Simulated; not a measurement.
# I2Lu, a composed functional: a self-consistent calculation at fixed positions

Program: an electronic-structure code (development build), plane waves with its own PAW datasets. The cell is disordered. It was generated, and needn't be a real material.

## Input

Lengths are in Å, energies in eV and positions fractional. Keys for the starting density, mixing and convergence are left out.

```yaml
crystal:
  lattice:
    - [4.576164, -0.057445, 0.078936]
    - [-0.118075, 4.494508, 0.792486]
    - [-0.258773, 0.011588, 5.014788]
  atoms:
    - { symbol: I, position: [0.774785, 0.717027, 0.693665] }
    - { symbol: I, position: [0.371083, 0.176479, 0.793864] }
    - { symbol: Lu, position: [0.920938, 0.294796, 0.254383] }
kpoints:
  mp_grid: { grid: [4, 4, 4], shift: [0.5, 0.5, 0.0] }
magnetization:
  spin_polarized: false
scf:
  occupations: { method: fermi_dirac }
  lower_state_search: "off"
hamiltonian:
  pseudopotentials: { kind: paw }
  xc:
    exchange: { pbe: { weight: 1.0, kappa: 0.886, mu: 0.2007 } }
    correlation: lda
basis:
  ecutwfc: 420
```

## Result

- Free energy: -29906.6649 eV per cell, -9968.8883 eV per atom (its zero depends on the PAW datasets)
- Energy extrapolated to zero smearing: -29906.6353 eV per cell
- Valence electrons: 59
- k-points at the start of the run: 32
- Spin: not polarised

Electrons near each atom are the smooth valence density's integral over a sphere (radii in Å: I 1.40, Lu 1.40). The spheres may overlap, only waves up to 11 Å⁻¹ are summed, and the values aren't ionic charges.

| Atom | Electrons |
|---|---|
| I 1 | 15.25 |
| I 2 | 15.23 |
| Lu 3 | 22.66 |

Long-wave Fourier components of the smooth valence density, as its integral over the cell times exp(-iG·r), in electrons:

| h k l | d, Å | Re | Im |
|---|---|---|---|
| 0 0 1 | 4.940 | -1.61 | 5.11 |
| 1 0 0 | 4.572 | 11.0 | 13.2 |
| 0 1 0 | 4.491 | -2.52 | -18.5 |
| 0 1 1 | 3.659 | -16.4 | 1.59 |
| 1 0 -1 | 3.405 | -9.38 | 15.5 |
| 1 0 1 | 3.309 | 2.98 | -27.7 |
| 1 -1 0 | 3.253 | 1.32 | -1.35 |
| 1 1 0 | 3.158 | -17.0 | -14.7 |
| 0 1 -1 | 3.066 | 19.4 | -12.9 |
| 1 -1 -1 | 2.922 | -26.3 | -25.5 |
| 1 1 1 | 2.796 | -17.6 | -19.8 |
| 1 -1 1 | 2.549 | 20.0 | 19.8 |
| 1 1 -1 | 2.543 | 17.8 | 20.6 |
| 0 0 2 | 2.470 | -28.5 | -0.22 |

This state isn't known to be the ground state.
